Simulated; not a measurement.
# Eu2B2K2S8, a composed functional: a self-consistent calculation at fixed positions

Program: an electronic-structure code (development build), plane waves with its own PAW datasets. The cell is a known structure type with other elements put in, at an estimated volume. It was generated, and needn't be a real material.

## Input

Lengths are in Å, energies in eV and positions fractional. Keys for the starting density, mixing and convergence are left out.

```yaml
crystal:
  lattice:
    - [6.338782, 0.0, 0.0]
    - [0.0, 6.492665, 0.0]
    - [-2.587261, 0.0, 8.043891]
  atoms:
    - { symbol: Eu, position: [0.27007, 0.21137, 0.44926] }
    - { symbol: Eu, position: [0.72993, 0.71137, 0.55074] }
    - { symbol: B, position: [0.7165, 0.1785, 0.32] }
    - { symbol: B, position: [0.2835, 0.6785, 0.68] }
    - { symbol: K, position: [0.2251, 0.1914, 0.934] }
    - { symbol: K, position: [0.7749, 0.6914, 0.066] }
    - { symbol: S, position: [0.4811, 0.9418, 0.7095] }
    - { symbol: S, position: [0.5189, 0.4418, 0.2905] }
    - { symbol: S, position: [0.5205, 0.4424, 0.7267] }
    - { symbol: S, position: [0.4795, 0.9424, 0.2733] }
    - { symbol: S, position: [0.9116, 0.1777, 0.1645] }
    - { symbol: S, position: [0.0884, 0.6777, 0.8355] }
    - { symbol: S, position: [0.0858, 0.6324, 0.4343] }
    - { symbol: S, position: [0.9142, 0.1324, 0.5657] }
kpoints:
  mp_grid: { grid: [3, 3, 3], shift: [0.0, 0.0, 0.5] }
magnetization:
  spin_polarized: false
scf:
  occupations: { method: fermi_dirac }
  lower_state_search: "off"
hamiltonian:
  pseudopotentials: { kind: paw }
  xc:
    exchange: { pbe: { weight: 1.0, kappa: 0.745, mu: 0.1006 } }
    correlation: { pbe: { weight: 1.0, beta: 0.0488 } }
basis:
  ecutwfc: 420
```

## Result

- Free energy: -27624.5001 eV per cell, -1973.1786 eV per atom (its zero depends on the PAW datasets)
- Energy extrapolated to zero smearing: -27623.7060 eV per cell
- Valence electrons: 106
- k-points at the start of the run: 10
- Spin: not polarised

Electrons near each atom are the smooth valence density's integral over a sphere (radii in Å: Eu 1.40, B 1.15, K 1.40, S 1.32). The spheres may overlap, only waves up to 11 Å⁻¹ are summed, and the values aren't ionic charges.

| Atom | Electrons |
|---|---|
| Eu 1 | 14.71 |
| Eu 2 | 14.71 |
| B 3 | 2.63 |
| B 4 | 2.63 |
| K 5 | 7.83 |
| K 6 | 7.83 |
| S 7 | 5.27 |
| S 8 | 5.27 |
| S 9 | 5.26 |
| S 10 | 5.26 |
| S 11 | 5.25 |
| S 12 | 5.25 |
| S 13 | 5.25 |
| S 14 | 5.25 |

Long-wave Fourier components of the smooth valence density, as its integral over the cell times exp(-iG·r), in electrons:

| h k l | d, Å | Re | Im |
|---|---|---|---|
| 0 0 1 | 8.044 | -25.2 | 0.00 |
| 1 0 0 | 6.034 | -4.91 | 0.00 |
| 1 0 -1 | 5.745 | 2.76 | 0.00 |
| 0 1 1 | 5.052 | -10.7 | -2.85 |
| 0 1 -1 | 5.052 | 10.7 | 2.85 |
| 1 1 0 | 4.420 | -25.0 | -6.11 |
| 1 -1 0 | 4.420 | 25.0 | -6.11 |
| 1 1 -1 | 4.302 | 10.2 | -0.79 |
| 1 -1 -1 | 4.302 | -10.2 | -0.79 |
| 1 0 1 | 4.244 | 8.13 | 0.00 |
| 0 0 2 | 4.022 | 12.7 | 0.00 |
| 1 0 -2 | 3.951 | -12.1 | 0.00 |
| 1 1 1 | 3.552 | 7.67 | -0.11 |
| 1 -1 1 | 3.552 | -7.67 | -0.11 |

This state isn't known to be the ground state.
